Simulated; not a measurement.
# FSe, PBE: a self-consistent calculation at fixed positions

Program: an electronic-structure code (development build), plane waves with its own PAW datasets. The cell is a known structure type with other elements put in, at an estimated volume. It was generated, and needn't be a real material.

## Input

Lengths are in Å, energies in eV and positions fractional. Keys for the starting density, mixing and convergence are left out.

```yaml
crystal:
  lattice:
    - [0.0, 2.525368, 2.525368]
    - [2.525368, 0.0, 2.525368]
    - [2.525368, 2.525368, 0.0]
  atoms:
    - { symbol: F, position: [0.0, 0.0, 0.0] }
    - { symbol: Se, position: [0.5, 0.5, 0.5] }
kpoints:
  mp_grid: { grid: [6, 6, 6], shift: [0.0, 0.0, 0.0] }
magnetization:
  spin_polarized: false
scf:
  occupations: { method: fermi_dirac, width: 0.0132 }
  lower_state_search: "off"
hamiltonian:
  pseudopotentials: { kind: paw }
  xc: pbe
basis:
  ecutwfc: 420
```

## Result

- Free energy: -6273.8198 eV per cell, -3136.9099 eV per atom (its zero depends on the PAW datasets)
- Energy extrapolated to zero smearing: -6273.8159 eV per cell
- Valence electrons: 23
- k-points at the start of the run: 16
- Spin: not polarised

Electrons near each atom are the smooth valence density's integral over a sphere (radii in Å: F 0.96, Se 1.40). The spheres may overlap, only waves up to 11 Å⁻¹ are summed, and the values aren't ionic charges.

| Atom | Electrons |
|---|---|
| F 1 | 6.54 |
| Se 2 | 14.43 |

Long-wave Fourier components of the smooth valence density, as its integral over the cell times exp(-iG·r), in electrons:

| h k l | d, Å | Re | Im |
|---|---|---|---|
| 0 0 1 | 2.916 | -5.22 | 0.00 |
| 0 1 0 | 2.916 | -5.22 | 0.00 |
| 1 0 0 | 2.916 | -5.22 | 0.00 |
| 1 1 1 | 2.916 | -5.22 | 0.00 |
| 0 1 1 | 2.525 | 14.4 | 0.00 |
| 1 0 1 | 2.525 | 14.4 | 0.00 |
| 1 1 0 | 2.525 | 14.4 | 0.00 |
| 0 1 -1 | 1.786 | 10.4 | 0.00 |
| 1 0 -1 | 1.786 | 10.4 | 0.00 |
| 1 1 2 | 1.786 | 10.4 | 0.00 |
| 1 2 1 | 1.786 | 10.4 | 0.00 |
| 1 -1 0 | 1.786 | 10.4 | 0.00 |
| 2 1 1 | 1.786 | 10.4 | 0.00 |
| 0 1 2 | 1.523 | -3.10 | 0.00 |

This state isn't known to be the ground state.
